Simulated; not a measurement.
# ReO6MgSr2, PBE: a self-consistent calculation at fixed positions

Program: an electronic-structure code (development build), plane waves with its own PAW datasets. The cell is strained, with displaced atoms. It was generated, and needn't be a real material.

## Input

Lengths are in Å, energies in eV and positions fractional. Keys for the starting density, mixing and convergence are left out.

```yaml
crystal:
  lattice:
    - [0.117388, 5.242539, -0.059171]
    - [5.404346, 0.117388, -0.004011]
    - [2.76372, 2.722042, -3.987994]
  atoms:
    - { symbol: Re, position: [0.994519, 0.996809, 0.003846] }
    - { symbol: O, position: [0.240221, 0.24928, 0.005179] }
    - { symbol: O, position: [0.242543, 0.75927, 0.006588] }
    - { symbol: O, position: [0.757458, 0.747597, 0.999278] }
    - { symbol: O, position: [0.757601, 0.254344, 0.003271] }
    - { symbol: Mg, position: [0.484014, 0.496809, 0.006718] }
    - { symbol: O, position: [0.241087, 0.244475, 0.50507] }
    - { symbol: O, position: [0.753573, 0.741597, 0.504208] }
    - { symbol: Sr, position: [0.750935, 0.247189, 0.497279] }
    - { symbol: Sr, position: [0.251544, 0.759917, 0.499669] }
kpoints:
  mp_grid: { grid: [4, 4, 5], shift: [0.5, 0.0, 0.5] }
magnetization:
  spin_polarized: false
scf:
  occupations: { method: fermi_dirac }
  lower_state_search: "off"
hamiltonian:
  pseudopotentials: { kind: paw }
  xc: pbe
basis:
  ecutwfc: 420
```

## Result

- Free energy: -23293.5471 eV per cell, -2329.3547 eV per atom (its zero depends on the PAW datasets)
- Energy extrapolated to zero smearing: -23293.4845 eV per cell
- Valence electrons: 81
- k-points at the start of the run: 40
- Spin: not polarised

Electrons near each atom are the smooth valence density's integral over a sphere (radii in Å: Re 1.40, O 0.95, Mg 1.40, Sr 1.40). The spheres may overlap, only waves up to 11 Å⁻¹ are summed, and the values aren't ionic charges.

| Atom | Electrons |
|---|---|
| Re 1 | 15.15 |
| O 2 | 5.81 |
| O 3 | 5.90 |
| O 4 | 5.80 |
| O 5 | 5.85 |
| Mg 6 | 10.82 |
| O 7 | 5.77 |
| O 8 | 5.76 |
| Sr 9 | 8.12 |
| Sr 10 | 8.12 |

Long-wave Fourier components of the smooth valence density, as its integral over the cell times exp(-iG·r), in electrons:

| h k l | d, Å | Re | Im |
|---|---|---|---|
| 0 1 1 | 4.462 | 2.11 | 0.10 |
| 0 1 0 | 4.459 | 3.15 | 0.00 |
| 1 0 1 | 4.412 | 3.07 | -0.39 |
| 1 0 0 | 4.324 | 3.98 | -0.44 |
| 0 0 1 | 3.956 | 16.0 | -0.86 |
| 1 1 1 | 3.845 | 16.0 | 0.70 |
| 1 -1 0 | 3.680 | 16.0 | -0.13 |
| 1 1 2 | 2.780 | 14.0 | -0.62 |
| 1 1 0 | 2.735 | 13.7 | -0.05 |
| 1 -1 1 | 2.714 | 13.8 | 0.63 |
| 0 2 1 | 2.700 | 13.7 | 1.25 |
| 1 -1 -1 | 2.675 | 13.4 | 0.61 |
| 2 0 1 | 2.619 | 13.1 | 1.63 |
| 1 0 2 | 2.376 | 0.13 | -0.24 |

This state isn't known to be the ground state.
